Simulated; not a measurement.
# BiKO6Li6, PBE: a self-consistent calculation at fixed positions

Program: an electronic-structure code (development build), plane waves with its own PAW datasets. The cell is a slab in vacuum. It was generated, and needn't be a real material.

## Input

Lengths are in Å, energies in eV and positions fractional. Keys for the starting density, mixing and convergence are left out.

```yaml
crystal:
  lattice:
    - [5.441303, 0.0, 0.0]
    - [-1.148835, -5.308651, 0.0]
    - [0.0, 0.0, 21.51626962]
  atoms:
    - { symbol: Bi, position: [0.867085, 0.826963, 0.52017883] }
    - { symbol: K, position: [0.471498, 0.466371, 0.39504989] }
    - { symbol: O, position: [0.06068, 0.649352, 0.59008994] }
    - { symbol: O, position: [0.70884, 0.032942, 0.57940233] }
    - { symbol: O, position: [0.157627, 0.100535, 0.49796401] }
    - { symbol: O, position: [0.687533, 0.003538, 0.45128518] }
    - { symbol: O, position: [0.59046, 0.489833, 0.5380469] }
    - { symbol: O, position: [0.997462, 0.656407, 0.45657942] }
    - { symbol: Li, position: [0.949392, 0.284149, 0.44103414] }
    - { symbol: Li, position: [0.246913, 0.480132, 0.50957796] }
    - { symbol: Li, position: [0.477008, 0.751372, 0.60013763] }
    - { symbol: Li, position: [0.801495, 0.351717, 0.60495011] }
    - { symbol: Li, position: [0.503279, 0.145224, 0.51015665] }
    - { symbol: Li, position: [0.29648, 0.934452, 0.4389198] }
kpoints:
  mp_grid: { grid: [4, 4, 1], shift: [0.5, 0.5, 0.0] }
magnetization:
  spin_polarized: false
scf:
  occupations: { method: fermi_dirac, width: 0.0536 }
  lower_state_search: "off"
hamiltonian:
  pseudopotentials: { kind: paw }
  xc: pbe
efield:
  axis: 3
  dipole_correction: true
  amplitude: -0.237
basis:
  ecutwfc: 420
```

## Result

- Free energy: -18570.1963 eV per cell, -1326.4426 eV per atom (its zero depends on the PAW datasets)
- Energy extrapolated to zero smearing: -18570.1841 eV per cell
- Valence electrons: 78
- k-points at the start of the run: 8
- Spin: not polarised

Electrons near each atom are the smooth valence density's integral over a sphere (radii in Å: Bi 1.40, K 1.40, O 0.95, Li 1.40). The spheres may overlap, only waves up to 11 Å⁻¹ are summed, and the values aren't ionic charges.

| Atom | Electrons |
|---|---|
| Bi 1 | 13.59 |
| K 2 | 7.82 |
| O 3 | 5.57 |
| O 4 | 5.73 |
| O 5 | 5.78 |
| O 6 | 5.67 |
| O 7 | 5.65 |
| O 8 | 5.77 |
| Li 9 | 3.43 |
| Li 10 | 3.29 |
| Li 11 | 3.27 |
| Li 12 | 3.58 |
| Li 13 | 4.13 |
| Li 14 | 3.58 |

Long-wave Fourier components of the smooth valence density, as its integral over the cell times exp(-iG·r), in electrons:

| h k l | d, Å | Re | Im |
|---|---|---|---|
| 0 0 1 | 21.516 | -71.4 | 2.38 |
| 0 0 2 | 10.758 | 54.1 | -4.28 |
| 0 0 3 | 7.172 | -32.2 | 5.15 |
| 0 0 4 | 5.379 | 12.4 | -4.62 |
| 1 0 0 | 5.318 | 4.26 | 12.5 |
| 0 1 0 | 5.309 | 1.63 | 10.1 |
| 1 0 1 | 5.163 | -9.04 | -7.85 |
| 1 0 -1 | 5.163 | -1.13 | -15.3 |
| 0 1 1 | 5.154 | -6.32 | -7.51 |
| 0 1 -1 | 5.154 | 0.37 | -11.4 |
| 1 0 2 | 4.768 | 13.7 | 3.87 |
| 1 0 -2 | 4.768 | 0.33 | 14.3 |
| 0 1 2 | 4.761 | 11.7 | 5.20 |
| 0 1 -2 | 4.761 | 0.73 | 10.1 |

This state isn't known to be the ground state.
